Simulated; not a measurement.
# Fe2F6, PBE +U: a self-consistent calculation at fixed positions

Program: an electronic-structure code (development build), plane waves with its own PAW datasets. The cell is a known structure type with other elements put in, at an estimated volume. It was generated, and needn't be a real material.

## Input

Lengths are in Å, energies in eV and positions fractional. Keys for the starting density, mixing and convergence are left out.

```yaml
crystal:
  lattice:
    - [0.0, 3.97535742, 3.97535742]
    - [3.97535742, 0.0, 3.97535742]
    - [3.97535742, 3.97535742, 0.0]
  atoms:
    - { symbol: Fe, position: [0.0, 0.0, 0.0], spin: 4.0 }
    - { symbol: Fe, position: [0.5, 0.5, 0.5], spin: -4.0 }
    - { symbol: F, position: [0.75, 0.25, 0.25] }
    - { symbol: F, position: [0.25, 0.75, 0.75] }
    - { symbol: F, position: [0.25, 0.75, 0.25] }
    - { symbol: F, position: [0.75, 0.25, 0.75] }
    - { symbol: F, position: [0.25, 0.25, 0.75] }
    - { symbol: F, position: [0.75, 0.75, 0.25] }
kpoints:
  mp_grid: { grid: [4, 4, 4], shift: [0.0, 0.0, 0.0] }
magnetization:
  spin_polarized: true
scf:
  occupations: { method: fermi_dirac }
hamiltonian:
  pseudopotentials: { kind: paw }
  xc: pbe
  hubbard:
    sites: [{ species: Fe, l: d, u_eff: 6.24 }]
    projectors: all-electron-ortho-atomic
basis:
  ecutwfc: 420
```

## Result

- Free energy: -13807.9721 eV per cell, -1725.9965 eV per atom (its zero depends on the PAW datasets)
- Energy extrapolated to zero smearing: -13807.9721 eV per cell
- Valence electrons: 74
- k-points at the start of the run: 8
- Spin: collinear
- Total spin moment of the cell: about 0.0 μB

Electrons near each atom are the smooth valence density's integral over a sphere (radii in Å: Fe 1.40, F 0.96). The spheres may overlap, only waves up to 11 Å⁻¹ are summed, and the values aren't ionic charges. The spin moments are the program's own, from other spheres that don't overlap.

| Atom | Electrons | Spin moment, μB |
|---|---|---|
| Fe 1 | 15.37 | 4.12 |
| Fe 2 | 15.37 | -4.12 |
| F 3 | 6.72 | 0.00 |
| F 4 | 6.72 | 0.00 |
| F 5 | 6.72 | 0.00 |
| F 6 | 6.72 | 0.00 |
| F 7 | 6.72 | 0.00 |
| F 8 | 6.72 | 0.00 |

Long-wave Fourier components of the smooth valence density, as its integral over the cell times exp(-iG·r), in electrons:

| h k l | d, Å | Re | Im |
|---|---|---|---|
| 1 1 0 | 3.975 | 37.0 | 0.00 |
| 0 1 1 | 3.975 | 37.0 | 0.00 |
| 1 0 1 | 3.975 | 37.0 | 0.00 |
| 1 -1 0 | 2.811 | 10.6 | 0.00 |
| 0 1 -1 | 2.811 | 10.6 | 0.00 |
| 1 0 -1 | 2.811 | 10.6 | 0.00 |
| 1 2 1 | 2.811 | 10.6 | 0.00 |
| 2 1 1 | 2.811 | 10.6 | 0.00 |
| 1 1 2 | 2.811 | 10.6 | 0.00 |
| 0 2 0 | 2.295 | -8.74 | 0.00 |
| 2 0 0 | 2.295 | -8.74 | 0.00 |
| 0 0 2 | 2.295 | -8.74 | 0.00 |
| 2 2 2 | 2.295 | -8.74 | 0.00 |
| 2 2 0 | 1.988 | 40.4 | 0.00 |

This state isn't known to be the ground state.
